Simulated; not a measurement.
# Sc4Pt6Si4, r2SCAN: a self-consistent calculation at fixed positions

Program: an electronic-structure code (development build), plane waves with its own PAW datasets. The cell is strained, with displaced atoms. It was generated, and needn't be a real material.

## Input

Lengths are in Å, energies in eV and positions fractional. Keys for the starting density, mixing and convergence are left out.

```yaml
crystal:
  lattice:
    - [6.327716, -0.014727, -0.02936]
    - [-0.020135, 8.616236, 0.029627]
    - [-0.018648, 0.013763, 4.046395]
  atoms:
    - { symbol: Sc, position: [0.428794, 0.206585, 0.957736] }
    - { symbol: Sc, position: [0.573295, 0.843805, 0.007367] }
    - { symbol: Sc, position: [0.87193, 0.35369, 0.985982] }
    - { symbol: Sc, position: [0.114515, 0.696379, 0.008292] }
    - { symbol: Pt, position: [0.137659, 0.450079, 0.57582] }
    - { symbol: Pt, position: [0.772724, 0.59779, 0.477428] }
    - { symbol: Pt, position: [0.677779, 0.096927, 0.574726] }
    - { symbol: Pt, position: [0.28907, 0.89614, 0.505163] }
    - { symbol: Pt, position: [0.025924, 0.009239, 0.039169] }
    - { symbol: Pt, position: [0.496217, 0.502405, 0.021693] }
    - { symbol: Si, position: [0.110137, 0.160964, 0.509186] }
    - { symbol: Si, position: [0.935388, 0.885269, 0.488829] }
    - { symbol: Si, position: [0.548919, 0.32839, 0.473503] }
    - { symbol: Si, position: [0.424472, 0.657389, 0.479041] }
kpoints:
  mp_grid: { grid: [3, 2, 5], shift: [0.0, 0.5, 0.5] }
magnetization:
  spin_polarized: false
scf:
  occupations: { method: fermi_dirac, width: 0.0261 }
  lower_state_search: "off"
hamiltonian:
  pseudopotentials: { kind: paw }
  xc: r2scan
basis:
  ecutwfc: 500
```

## Result

- Free energy: -86352.0464 eV per cell, -6168.0033 eV per atom (its zero depends on the PAW datasets)
- Energy extrapolated to zero smearing: -86352.0449 eV per cell
- Valence electrons: 168
- k-points at the start of the run: 15
- Spin: not polarised

Electrons near each atom are the smooth valence density's integral over a sphere (radii in Å: Sc 1.40, Pt 1.40, Si 1.40). The spheres may overlap, only waves up to 11 Å⁻¹ are summed, and the values aren't ionic charges.

| Atom | Electrons |
|---|---|
| Sc 1 | 10.11 |
| Sc 2 | 9.60 |
| Sc 3 | 9.68 |
| Sc 4 | 9.65 |
| Pt 5 | 17.21 |
| Pt 6 | 17.27 |
| Pt 7 | 17.37 |
| Pt 8 | 17.55 |
| Pt 9 | 17.47 |
| Pt 10 | 17.43 |
| Si 11 | 3.73 |
| Si 12 | 4.35 |
| Si 13 | 4.21 |
| Si 14 | 4.41 |

Long-wave Fourier components of the smooth valence density, as its integral over the cell times exp(-iG·r), in electrons:

| h k l | d, Å | Re | Im |
|---|---|---|---|
| 0 1 0 | 8.616 | -2.91 | 3.77 |
| 1 0 0 | 6.327 | -2.27 | -0.94 |
| 1 -1 0 | 5.111 | -4.23 | -5.83 |
| 1 1 0 | 5.089 | 10.8 | -3.09 |
| 0 2 0 | 4.308 | 30.9 | -0.57 |
| 0 0 1 | 4.046 | -1.44 | 7.15 |
| 0 1 1 | 3.672 | 8.97 | -5.00 |
| 0 1 -1 | 3.653 | -8.94 | -4.74 |
| 1 -2 0 | 3.569 | -16.2 | -4.33 |
| 1 2 0 | 3.553 | 32.0 | 2.75 |
| 1 0 -1 | 3.423 | -4.68 | -1.44 |
| 1 0 1 | 3.395 | -2.26 | -4.00 |
| 1 -1 -1 | 3.190 | 31.6 | 11.9 |
| 1 1 -1 | 3.172 | 33.5 | 10.1 |

This state isn't known to be the ground state.
